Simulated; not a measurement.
# Pb6P2, PBE0: a self-consistent calculation at fixed positions

Program: an electronic-structure code (development build), plane waves with its own PAW datasets. The cell is a known structure type with other elements put in, at an estimated volume. It was generated, and needn't be a real material.

## Input

Lengths are in Å, energies in eV and positions fractional. Keys for the starting density, mixing and convergence are left out.

```yaml
crystal:
  lattice:
    - [5.399105, 0.0, 0.0]
    - [-2.699552, 4.675768, 0.0]
    - [0.0, 0.0, 9.648318]
  atoms:
    - { symbol: Pb, position: [0.0, 0.0, 0.25] }
    - { symbol: Pb, position: [0.0, 0.0, 0.75] }
    - { symbol: Pb, position: [0.3333, 0.6667, 0.5839] }
    - { symbol: Pb, position: [0.6666, 0.3333, 0.0839] }
    - { symbol: Pb, position: [0.3333, 0.6667, 0.9161] }
    - { symbol: Pb, position: [0.6667, 0.3334, 0.4161] }
    - { symbol: P, position: [0.3333, 0.6667, 0.25] }
    - { symbol: P, position: [0.6666, 0.3333, 0.75] }
kpoints:
  mp_grid: { grid: [3, 3, 1], shift: [0, 0, 0] }
magnetization:
  spin_polarized: false
scf:
  occupations: { method: fermi_dirac }
hamiltonian:
  pseudopotentials: { kind: paw }
  xc: pbe0
basis:
  ecutwfc: 420
```

## Result

The hybrid ran on the mesh above. Its free energy and density were then corrected to a 4×4×2 mesh, by adding the change that a PBE run showed between the two meshes.

- Free energy: -72951.6491 eV per cell, -9118.9561 eV per atom (its zero depends on the PAW datasets)
- Valence electrons: 94
- k-points at the start of the run: 5
- Spin: not polarised

Electrons near each atom are the smooth valence density's integral over a sphere (radii in Å: Pb 1.40, P 1.39). The spheres may overlap, only waves up to 11 Å⁻¹ are summed, and the values aren't ionic charges.

| Atom | Electrons |
|---|---|
| Pb 1 | 11.88 |
| Pb 2 | 11.88 |
| Pb 3 | 11.89 |
| Pb 4 | 11.89 |
| Pb 5 | 11.89 |
| Pb 6 | 11.89 |
| P 7 | 4.05 |
| P 8 | 4.05 |

Long-wave Fourier components of the smooth valence density, as its integral over the cell times exp(-iG·r), in electrons:

| h k l | d, Å | Re | Im |
|---|---|---|---|
| 0 0 2 | 4.824 | -6.99 | 0.00 |
| 0 1 0 | 4.676 | -3.33 | 0.00 |
| 1 0 0 | 4.676 | -3.33 | 0.00 |
| 1 -1 0 | 4.676 | -3.34 | -0.01 |
| 0 1 1 | 4.208 | -11.9 | 0.00 |
| 0 1 -1 | 4.208 | 11.9 | -0.01 |
| 1 0 1 | 4.208 | 11.9 | 0.00 |
| 1 0 -1 | 4.208 | -11.9 | 0.00 |
| 1 -1 1 | 4.208 | -11.9 | 0.00 |
| 1 -1 -1 | 4.208 | 11.9 | 0.00 |
| 0 1 2 | 3.357 | -22.6 | 0.00 |
| 0 1 -2 | 3.357 | -22.6 | 0.01 |
| 1 0 2 | 3.357 | -22.6 | 0.00 |
| 1 0 -2 | 3.357 | -22.5 | 0.00 |

This state isn't known to be the ground state.
